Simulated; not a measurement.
# Ba2YbReO6, PBE: a self-consistent calculation at fixed positions

Program: an electronic-structure code (development build), plane waves with its own PAW datasets. The cell is strained, with displaced atoms. It was generated, and needn't be a real material.

## Input

Lengths are in Å, energies in eV and positions fractional. Keys for the starting density, mixing and convergence are left out.

```yaml
crystal:
  lattice:
    - [-0.043875, 4.103641, 4.172936]
    - [4.254342, -0.167164, 4.296225]
    - [4.229575, 4.202162, -0.142396]
  atoms:
    - { symbol: Ba, position: [0.23764, 0.238463, 0.214625] }
    - { symbol: Ba, position: [0.696594, 0.713083, 0.813258] }
    - { symbol: Yb, position: [0.49775, 0.449852, 0.533128] }
    - { symbol: Re, position: [0.034771, 0.006429, 0.966516] }
    - { symbol: O, position: [0.762749, 0.231267, 0.262725] }
    - { symbol: O, position: [0.243984, 0.757376, 0.232507] }
    - { symbol: O, position: [0.198175, 0.760305, 0.747053] }
    - { symbol: O, position: [0.708775, 0.24583, 0.774417] }
    - { symbol: O, position: [0.22082, 0.262485, 0.763122] }
    - { symbol: O, position: [0.70192, 0.713041, 0.301265] }
kpoints:
  mp_grid: { grid: [4, 4, 4], shift: [0.5, 0.5, 0.5] }
magnetization:
  spin_polarized: false
scf:
  occupations: { method: fermi_dirac }
  lower_state_search: "off"
hamiltonian:
  pseudopotentials: { kind: paw }
  xc: pbe
basis:
  ecutwfc: 420
```

## Result

- Free energy: -39973.2004 eV per cell, -3997.3200 eV per atom (its zero depends on the PAW datasets)
- Energy extrapolated to zero smearing: -39973.0646 eV per cell
- Valence electrons: 95
- k-points at the start of the run: 32
- Spin: not polarised

Electrons near each atom are the smooth valence density's integral over a sphere (radii in Å: Ba 1.40, Yb 1.40, Re 1.40, O 0.95). The spheres may overlap, only waves up to 11 Å⁻¹ are summed, and the values aren't ionic charges.

| Atom | Electrons |
|---|---|
| Ba 1 | 7.38 |
| Ba 2 | 7.38 |
| Yb 3 | 22.92 |
| Re 4 | 13.62 |
| O 5 | 5.63 |
| O 6 | 5.61 |
| O 7 | 5.62 |
| O 8 | 5.71 |
| O 9 | 5.76 |
| O 10 | 5.59 |

Long-wave Fourier components of the smooth valence density, as the integral over the cell of the density times exp(-iG·r), in electrons:

| h k l | d, Å | Re | Im |
|---|---|---|---|
| 0 1 0 | 5.049 | -9.12 | -6.97 |
| 0 0 1 | 5.009 | -5.09 | 6.34 |
| 1 0 0 | 4.859 | -10.3 | -2.92 |
| 1 1 1 | 4.792 | -12.8 | -3.55 |
| 1 1 0 | 4.300 | 29.4 | -0.65 |
| 0 1 1 | 4.263 | 29.3 | 1.51 |
| 1 0 1 | 4.230 | 28.9 | -5.13 |
| 0 1 -1 | 3.114 | 20.7 | 5.85 |
| 1 0 -1 | 3.035 | 21.2 | -1.68 |
| 1 -1 0 | 3.028 | 22.0 | -6.76 |
| 1 2 1 | 3.019 | 20.8 | 7.07 |
| 1 1 2 | 2.978 | 21.6 | -1.39 |
| 2 1 1 | 2.926 | 20.6 | -0.35 |
| 1 2 0 | 2.633 | 0.07 | -9.20 |

This state isn't known to be the ground state.
